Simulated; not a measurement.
# Y4Ba2, PBE: a self-consistent calculation at fixed positions

Program: an electronic-structure code (development build), plane waves with its own PAW datasets. The cell is a known structure type with other elements put in, at an estimated volume. It was generated, and needn't be a real material.

## Input

Lengths are in Å, energies in eV and positions fractional. Keys for the starting density, mixing and convergence are left out.

```yaml
crystal:
  lattice:
    - [5.624887, 0.0, 0.0]
    - [-2.812443, 4.871298, 0.0]
    - [0.0, 0.0, 7.112287]
  atoms:
    - { symbol: "Y", position: [0.3333, 0.6667, 0.75] }
    - { symbol: "Y", position: [0.6666, 0.3333, 0.25] }
    - { symbol: Ba, position: [0.3333, 0.6667, 0.25] }
    - { symbol: Ba, position: [0.6666, 0.3333, 0.75] }
    - { symbol: "Y", position: [0.0, 0.0, 0.0] }
    - { symbol: "Y", position: [0.0, 0.0, 0.5] }
kpoints:
  mp_grid: { grid: [4, 4, 3], shift: [0.0, 0.0, 0.5] }
magnetization:
  spin_polarized: false
scf:
  occupations: { method: fermi_dirac }
  lower_state_search: "off"
hamiltonian:
  pseudopotentials: { kind: paw }
  xc: pbe
basis:
  ecutwfc: 420
```

## Result

- Free energy: -27291.4091 eV per cell, -4548.5682 eV per atom (its zero depends on the PAW datasets)
- Energy extrapolated to zero smearing: -27291.2463 eV per cell
- Valence electrons: 64
- k-points at the start of the run: 14
- Spin: not polarised

Electrons near each atom are the smooth valence density's integral over a sphere (radii in Å: Y 1.40, Ba 1.40). The spheres may overlap, only waves up to 11 Å⁻¹ are summed, and the values aren't ionic charges.

| Atom | Electrons |
|---|---|
| Y 1 | 8.93 |
| Y 2 | 8.93 |
| Ba 3 | 7.53 |
| Ba 4 | 7.53 |
| Y 5 | 8.86 |
| Y 6 | 8.86 |

Long-wave Fourier components of the smooth valence density, as its integral over the cell times exp(-iG·r), in electrons:

| h k l | d, Å | Re | Im |
|---|---|---|---|
| 0 1 0 | 4.871 | 1.57 | 0.00 |
| 1 0 0 | 4.871 | 1.57 | 0.00 |
| 1 -1 0 | 4.871 | 1.57 | 0.00 |
| 0 1 1 | 4.019 | -2.90 | 0.00 |
| 0 1 -1 | 4.019 | 2.90 | 0.00 |
| 1 0 1 | 4.019 | 2.89 | 0.00 |
| 1 0 -1 | 4.019 | -2.89 | 0.00 |
| 1 -1 1 | 4.019 | -2.89 | 0.00 |
| 1 -1 -1 | 4.019 | 2.89 | 0.00 |
| 0 0 2 | 3.556 | -9.05 | 0.00 |
| 0 1 2 | 2.872 | 17.8 | 0.00 |
| 0 1 -2 | 2.872 | 17.8 | 0.00 |
| 1 0 2 | 2.872 | 17.9 | 0.00 |
| 1 0 -2 | 2.872 | 17.9 | 0.00 |

This state isn't known to be the ground state.
